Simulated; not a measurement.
# Nd4In2Ge4, PBE: a self-consistent calculation at fixed positions

Program: an electronic-structure code (development build), plane waves with its own PAW datasets. The cell is a known structure type with other elements put in, at an estimated volume. It was generated, and needn't be a real material.

## Input

Lengths are in Å, energies in eV and positions fractional. Keys for the starting density, mixing and convergence are left out.

```yaml
crystal:
  lattice:
    - [7.391573, 0.0, 0.0]
    - [0.0, 7.391573, 0.0]
    - [0.0, 0.0, 4.237732]
  atoms:
    - { symbol: Nd, position: [0.17773, 0.67773, 0.5] }
    - { symbol: Nd, position: [0.32227, 0.17773, 0.5] }
    - { symbol: Nd, position: [0.82227, 0.32227, 0.5] }
    - { symbol: Nd, position: [0.67773, 0.82227, 0.5] }
    - { symbol: In, position: [0.0, 0.0, 0.0] }
    - { symbol: In, position: [0.5, 0.5, 0.0] }
    - { symbol: Ge, position: [0.37749, 0.87749, 0.0] }
    - { symbol: Ge, position: [0.12251, 0.37749, 0.0] }
    - { symbol: Ge, position: [0.62251, 0.12251, 0.0] }
    - { symbol: Ge, position: [0.87749, 0.62251, 0.0] }
kpoints:
  mp_grid: { grid: [3, 3, 4], shift: [0.5, 0.5, 0.5] }
magnetization:
  spin_polarized: false
scf:
  occupations: { method: fermi_dirac, width: 0.073 }
  lower_state_search: "off"
hamiltonian:
  pseudopotentials: { kind: paw }
  xc: pbe
basis:
  ecutwfc: 420
```

## Result

- Free energy: -57699.7652 eV per cell, -5769.9765 eV per atom (its zero depends on the PAW datasets)
- Energy extrapolated to zero smearing: -57699.0381 eV per cell
- Valence electrons: 138
- k-points at the start of the run: 6
- Spin: not polarised

Electrons near each atom are the smooth valence density's integral over a sphere (radii in Å: Nd 1.40, In 1.40, Ge 1.40). The spheres may overlap, only waves up to 11 Å⁻¹ are summed, and the values aren't ionic charges.

| Atom | Electrons |
|---|---|
| Nd 1 | 11.59 |
| Nd 2 | 11.59 |
| Nd 3 | 11.59 |
| Nd 4 | 11.59 |
| In 5 | 11.45 |
| In 6 | 11.45 |
| Ge 7 | 13.10 |
| Ge 8 | 13.10 |
| Ge 9 | 13.10 |
| Ge 10 | 13.10 |

Long-wave Fourier components of the smooth valence density, as its integral over the cell times exp(-iG·r), in electrons:

| h k l | d, Å | Re | Im |
|---|---|---|---|
| 1 1 0 | 5.227 | -12.1 | 0.00 |
| 1 -1 0 | 5.227 | -12.1 | 0.00 |
| 0 0 1 | 4.238 | 27.9 | 0.00 |
| 0 2 0 | 3.696 | -1.09 | 0.00 |
| 2 0 0 | 3.696 | -1.09 | 0.00 |
| 1 2 0 | 3.306 | 7.85 | 0.00 |
| 1 -2 0 | 3.306 | -7.85 | 0.00 |
| 2 1 0 | 3.306 | -7.85 | 0.00 |
| 2 -1 0 | 3.306 | 7.85 | 0.00 |
| 1 1 1 | 3.292 | 0.93 | 0.00 |
| 1 1 -1 | 3.292 | 0.93 | 0.00 |
| 1 -1 1 | 3.292 | 0.93 | 0.00 |
| 1 -1 -1 | 3.292 | 0.93 | 0.00 |
| 0 2 1 | 2.785 | 29.6 | 0.00 |

This state isn't known to be the ground state.
